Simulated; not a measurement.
# B2Ru3La, a composed functional: a self-consistent calculation at fixed positions

Program: an electronic-structure code (development build), plane waves with its own PAW datasets. The cell is disordered. It was generated, and needn't be a real material.

## Input

Lengths are in Å, energies in eV and positions fractional. Keys for the starting density, mixing and convergence are left out.

```yaml
crystal:
  lattice:
    - [4.938935, -0.533848, 0.408735]
    - [0.250377, 3.80882, -0.266462]
    - [-0.593919, -0.166992, 4.868439]
  atoms:
    - { symbol: B, position: [0.083693, 0.172551, 0.5025] }
    - { symbol: B, position: [0.857437, 0.092676, 0.772152] }
    - { symbol: Ru, position: [0.756686, 0.571511, 0.641794] }
    - { symbol: Ru, position: [0.877335, 0.391399, 0.159642] }
    - { symbol: Ru, position: [0.319895, 0.626014, 0.386991] }
    - { symbol: La, position: [0.354152, 0.037216, 0.925268] }
kpoints:
  mp_grid: { grid: [4, 5, 4], shift: [0.0, 0.5, 0.5] }
magnetization:
  spin_polarized: false
scf:
  occupations: { method: cold, width: 0.2368 }
  lower_state_search: "off"
hamiltonian:
  pseudopotentials: { kind: paw }
  xc:
    exchange: { pbe: { weight: 1.0, kappa: 0.502, mu: 0.1749 } }
    correlation: pbe
basis:
  ecutwfc: 420
```

## Result

- Free energy: -24025.6859 eV per cell, -4004.2810 eV per atom (its zero depends on the PAW datasets)
- Energy extrapolated to zero smearing: -24025.6818 eV per cell
- Valence electrons: 65
- k-points at the start of the run: 40
- Spin: not polarised

Electrons near each atom are the smooth valence density's integral over a sphere (radii in Å: B 1.15, Ru 1.40, La 1.40). The spheres may overlap, only waves up to 11 Å⁻¹ are summed, and the values aren't ionic charges.

| Atom | Electrons |
|---|---|
| B 1 | 2.90 |
| B 2 | 3.28 |
| Ru 3 | 15.47 |
| Ru 4 | 15.33 |
| Ru 5 | 15.26 |
| La 6 | 8.47 |

Long-wave Fourier components of the smooth valence density, as the integral over the cell of the density times exp(-iG·r), in electrons:

| h k l | d, Å | Re | Im |
|---|---|---|---|
| 1 0 0 | 4.975 | 3.29 | 5.20 |
| 0 0 1 | 4.873 | -6.50 | -3.81 |
| 0 1 0 | 3.798 | -19.4 | 1.92 |
| 1 0 -1 | 3.554 | 11.5 | 5.83 |
| 1 0 1 | 3.413 | -4.41 | -1.30 |
| 0 1 -1 | 3.174 | 13.1 | -18.8 |
| 1 -1 0 | 3.097 | -9.70 | -2.26 |
| 1 1 0 | 2.946 | 1.60 | -17.9 |
| 0 1 1 | 2.844 | 6.37 | -3.82 |
| 1 -1 1 | 2.696 | 4.46 | 6.72 |
| 1 1 -1 | 2.655 | -7.30 | 4.91 |
| 1 -1 -1 | 2.538 | -16.4 | -14.8 |
| 2 0 0 | 2.487 | -13.2 | 17.4 |
| 0 0 2 | 2.437 | -2.20 | -4.65 |

This state isn't known to be the ground state.
